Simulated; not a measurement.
# Ba4Hg2, a composed functional: a self-consistent calculation at fixed positions

Program: an electronic-structure code (development build), plane waves with its own PAW datasets. The cell is a known structure type with other elements put in, then strained and with its atoms displaced. It was generated, and needn't be a real material.

## Input

Lengths are in Å, energies in eV and positions fractional. Keys for the starting density, mixing and convergence are left out.

```yaml
crystal:
  lattice:
    - [0.053717, 5.396115, -0.080802]
    - [5.358346, 0.053717, -0.123786]
    - [2.915478, 2.861634, -9.20676]
  atoms:
    - { symbol: Ba, position: [0.507765, 0.008243, 0.997748] }
    - { symbol: Ba, position: [0.007848, 0.500804, 0.000821] }
    - { symbol: Ba, position: [0.319038, 0.324793, 0.352861] }
    - { symbol: Ba, position: [0.68851, 0.671838, 0.641945] }
    - { symbol: Hg, position: [0.13178, 0.14638, 0.725085] }
    - { symbol: Hg, position: [0.87638, 0.866204, 0.272772] }
kpoints:
  mp_grid: { grid: [4, 4, 2], shift: [0.0, 0.5, 0.5] }
magnetization:
  spin_polarized: false
scf:
  occupations: { method: fermi_dirac }
  lower_state_search: "off"
hamiltonian:
  pseudopotentials: { kind: paw }
  xc: { exchange: { rpw86: 0.11, slater: 0.89 }, correlation: pbe }
basis:
  ecutwfc: 420
```

## Result

- Free energy: -49949.5844 eV per cell, -8324.9307 eV per atom (its zero depends on the PAW datasets)
- Energy extrapolated to zero smearing: -49949.4397 eV per cell
- Valence electrons: 80
- k-points at the start of the run: 16
- Spin: not polarised

Electrons near each atom are the smooth valence density's integral over a sphere (radii in Å: Ba 1.40, Hg 1.40). The spheres may overlap, only waves up to 11 Å⁻¹ are summed, and the values aren't ionic charges.

| Atom | Electrons |
|---|---|
| Ba 1 | 7.36 |
| Ba 2 | 7.36 |
| Ba 3 | 7.30 |
| Ba 4 | 7.30 |
| Hg 5 | 18.52 |
| Hg 6 | 18.53 |

Long-wave Fourier components of the smooth valence density, as its integral over the cell times exp(-iG·r), in electrons:

| h k l | d, Å | Re | Im |
|---|---|---|---|
| 0 0 1 | 9.094 | 1.07 | -0.14 |
| 1 0 1 | 5.213 | 14.3 | -0.47 |
| 0 1 1 | 5.200 | 17.1 | -1.07 |
| 1 0 0 | 5.130 | 18.2 | -0.48 |
| 0 1 0 | 5.073 | 15.4 | -1.21 |
| 0 0 2 | 4.547 | -21.9 | -0.40 |
| 0 1 2 | 4.107 | -15.5 | 1.07 |
| 1 0 2 | 4.090 | -16.5 | 0.21 |
| 1 0 -1 | 3.972 | -14.8 | 0.49 |
| 0 1 -1 | 3.925 | -15.9 | 0.81 |
| 1 1 1 | 3.836 | 29.5 | -1.00 |
| 1 -1 0 | 3.764 | 29.2 | 0.28 |
| 1 1 2 | 3.604 | -19.6 | 0.78 |
| 1 -1 -1 | 3.492 | -16.3 | 0.48 |

This state isn't known to be the ground state.
